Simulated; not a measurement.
# La2Co2O3Se2, PBE: a self-consistent calculation at fixed positions

Program: an electronic-structure code (development build), plane waves with its own PAW datasets. The cell is disordered. It was generated, and needn't be a real material.

## Input

Lengths are in Å, energies in eV and positions fractional. Keys for the starting density, mixing and convergence are left out.

```yaml
crystal:
  lattice:
    - [5.659662, 0.113728, 0.03467]
    - [-1.166217, 5.561646, 0.525581]
    - [0.267016, -0.119739, 4.978855]
  atoms:
    - { symbol: La, position: [0.351256, 0.123094, 0.411657] }
    - { symbol: La, position: [0.750506, 0.681311, 0.260073] }
    - { symbol: Co, position: [0.382469, 0.432693, 0.888255] }
    - { symbol: Co, position: [0.99222, 0.164029, 0.019852] }
    - { symbol: O, position: [0.217732, 0.928515, 0.904266] }
    - { symbol: O, position: [0.100684, 0.626376, 0.912] }
    - { symbol: O, position: [0.869554, 0.12616, 0.435856] }
    - { symbol: Se, position: [0.587633, 0.024896, 0.893923] }
    - { symbol: Se, position: [0.799791, 0.428331, 0.762462] }
kpoints:
  mp_grid: { grid: [3, 3, 4], shift: [0.5, 0.0, 0.0] }
magnetization:
  spin_polarized: false
scf:
  occupations: { method: fermi_dirac }
  lower_state_search: "off"
hamiltonian:
  pseudopotentials: { kind: paw }
  xc: pbe
basis:
  ecutwfc: 420
```

## Result

- Free energy: -35389.5222 eV per cell, -3932.1691 eV per atom (its zero depends on the PAW datasets)
- Energy extrapolated to zero smearing: -35389.3774 eV per cell
- Valence electrons: 106
- k-points at the start of the run: 19
- Spin: not polarised

Electrons near each atom are the smooth valence density's integral over a sphere (radii in Å: La 1.40, Co 1.39, O 0.95, Se 1.40). The spheres may overlap, only waves up to 11 Å⁻¹ are summed, and the values aren't ionic charges.

| Atom | Electrons |
|---|---|
| La 1 | 8.25 |
| La 2 | 8.27 |
| Co 3 | 16.56 |
| Co 4 | 16.77 |
| O 5 | 5.55 |
| O 6 | 5.52 |
| O 7 | 5.50 |
| Se 8 | 15.33 |
| Se 9 | 15.34 |

Long-wave Fourier components of the smooth valence density, as its integral over the cell times exp(-iG·r), in electrons:

| h k l | d, Å | Re | Im |
|---|---|---|---|
| 0 1 0 | 5.596 | 2.47 | -24.0 |
| 1 0 0 | 5.550 | 1.01 | 8.13 |
| 0 0 1 | 4.967 | 35.7 | 22.6 |
| 1 -1 0 | 4.373 | 0.00 | 3.24 |
| 0 1 1 | 3.850 | 7.59 | -20.1 |
| 1 0 1 | 3.839 | 1.20 | -15.1 |
| 1 1 0 | 3.615 | 2.61 | -4.84 |
| 0 1 -1 | 3.592 | -6.47 | 5.82 |
| 1 0 -1 | 3.577 | 2.25 | 1.06 |
| 1 -1 1 | 3.285 | 6.23 | -1.77 |
| 1 -1 -1 | 3.280 | -3.40 | 27.3 |
| 1 1 1 | 3.059 | 0.97 | 8.69 |
| 1 1 -1 | 2.803 | 9.46 | 0.83 |
| 0 2 0 | 2.798 | 19.2 | -8.17 |

This state isn't known to be the ground state.
